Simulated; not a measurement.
# Ba7O8, PBE: a self-consistent calculation at fixed positions

Program: an electronic-structure code (development build), plane waves with its own PAW datasets. The cell is a crystal's, with a point defect. It was generated, and needn't be a real material.

## Input

Lengths are in Å, energies in eV and positions fractional. Keys for the starting density, mixing and convergence are left out.

```yaml
crystal:
  lattice:
    - [0.0, 5.5659719, 5.5659719]
    - [5.5659719, 0.0, 5.5659719]
    - [5.5659719, 5.5659719, 0.0]
  atoms:
    - { symbol: Ba, position: [0.0, 0.0, 0.5] }
    - { symbol: Ba, position: [0.0, 0.5, 0.0] }
    - { symbol: Ba, position: [0.0, 0.5, 0.5] }
    - { symbol: Ba, position: [0.5, 0.0, 0.0] }
    - { symbol: Ba, position: [0.5, 0.0, 0.5] }
    - { symbol: Ba, position: [0.5, 0.5, 0.0] }
    - { symbol: Ba, position: [0.5, 0.5, 0.5] }
    - { symbol: O, position: [0.25, 0.25, 0.25] }
    - { symbol: O, position: [0.25, 0.25, 0.75], spin: 0.1667 }
    - { symbol: O, position: [0.25, 0.75, 0.25], spin: 0.1667 }
    - { symbol: O, position: [0.25, 0.75, 0.75], spin: 0.1667 }
    - { symbol: O, position: [0.75, 0.25, 0.25], spin: 0.1667 }
    - { symbol: O, position: [0.75, 0.25, 0.75], spin: 0.1667 }
    - { symbol: O, position: [0.75, 0.75, 0.25], spin: 0.1667 }
    - { symbol: O, position: [0.75, 0.75, 0.75] }
kpoints:
  mp_grid: { grid: [3, 3, 3], shift: [0.0, 0.0, 0.0] }
magnetization:
  spin_polarized: true
scf:
  occupations: { method: fermi_dirac, width: 0.0282 }
hamiltonian:
  pseudopotentials: { kind: paw }
  xc: pbe
basis:
  ecutwfc: 420
total_charge: -1
```

## Result

- Free energy: -46192.8584 eV per cell, -3079.5239 eV per atom (its zero depends on the PAW datasets)
- Energy extrapolated to zero smearing: -46192.8452 eV per cell
- Valence electrons: 119
- k-points at the start of the run: 4
- Spin: collinear
- Total spin moment of the cell: about 1.0 μB

Electrons near each atom are the smooth valence density's integral over a sphere (radii in Å: Ba 1.40, O 0.95). The spheres may overlap, only waves up to 11 Å⁻¹ are summed, and the values aren't ionic charges. The spin moments are the program's own, from other spheres that don't overlap.

| Atom | Electrons | Spin moment, μB |
|---|---|---|
| Ba 1 | 7.42 | 0.00 |
| Ba 2 | 7.42 | 0.00 |
| Ba 3 | 7.42 | 0.00 |
| Ba 4 | 7.42 | 0.00 |
| Ba 5 | 7.42 | 0.00 |
| Ba 6 | 7.42 | 0.00 |
| Ba 7 | 7.44 | 0.02 |
| O 8 | 5.59 | 0.00 |
| O 9 | 5.53 | 0.17 |
| O 10 | 5.53 | 0.17 |
| O 11 | 5.53 | 0.17 |
| O 12 | 5.53 | 0.17 |
| O 13 | 5.53 | 0.17 |
| O 14 | 5.53 | 0.17 |
| O 15 | 5.59 | 0.00 |

Long-wave Fourier components of the smooth valence density, as its integral over the cell times exp(-iG·r), in electrons:

| h k l | d, Å | Re | Im |
|---|---|---|---|
| 0 0 1 | 6.427 | -7.48 | 0.00 |
| 0 1 0 | 6.427 | -7.48 | 0.00 |
| 1 0 0 | 6.427 | -7.48 | 0.00 |
| 1 1 1 | 6.427 | -7.48 | 0.00 |
| 0 1 1 | 5.566 | -6.86 | 0.00 |
| 1 0 1 | 5.566 | -6.86 | 0.00 |
| 1 1 0 | 5.566 | -6.86 | 0.00 |
| 0 1 -1 | 3.936 | -5.05 | 0.00 |
| 1 0 -1 | 3.936 | -5.05 | 0.00 |
| 1 1 2 | 3.936 | -5.05 | 0.00 |
| 1 2 1 | 3.936 | -5.05 | 0.00 |
| 1 -1 0 | 3.936 | -5.05 | 0.00 |
| 2 1 1 | 3.936 | -5.05 | 0.00 |
| 1 1 -1 | 3.356 | -4.10 | 0.00 |

This state isn't known to be the ground state.
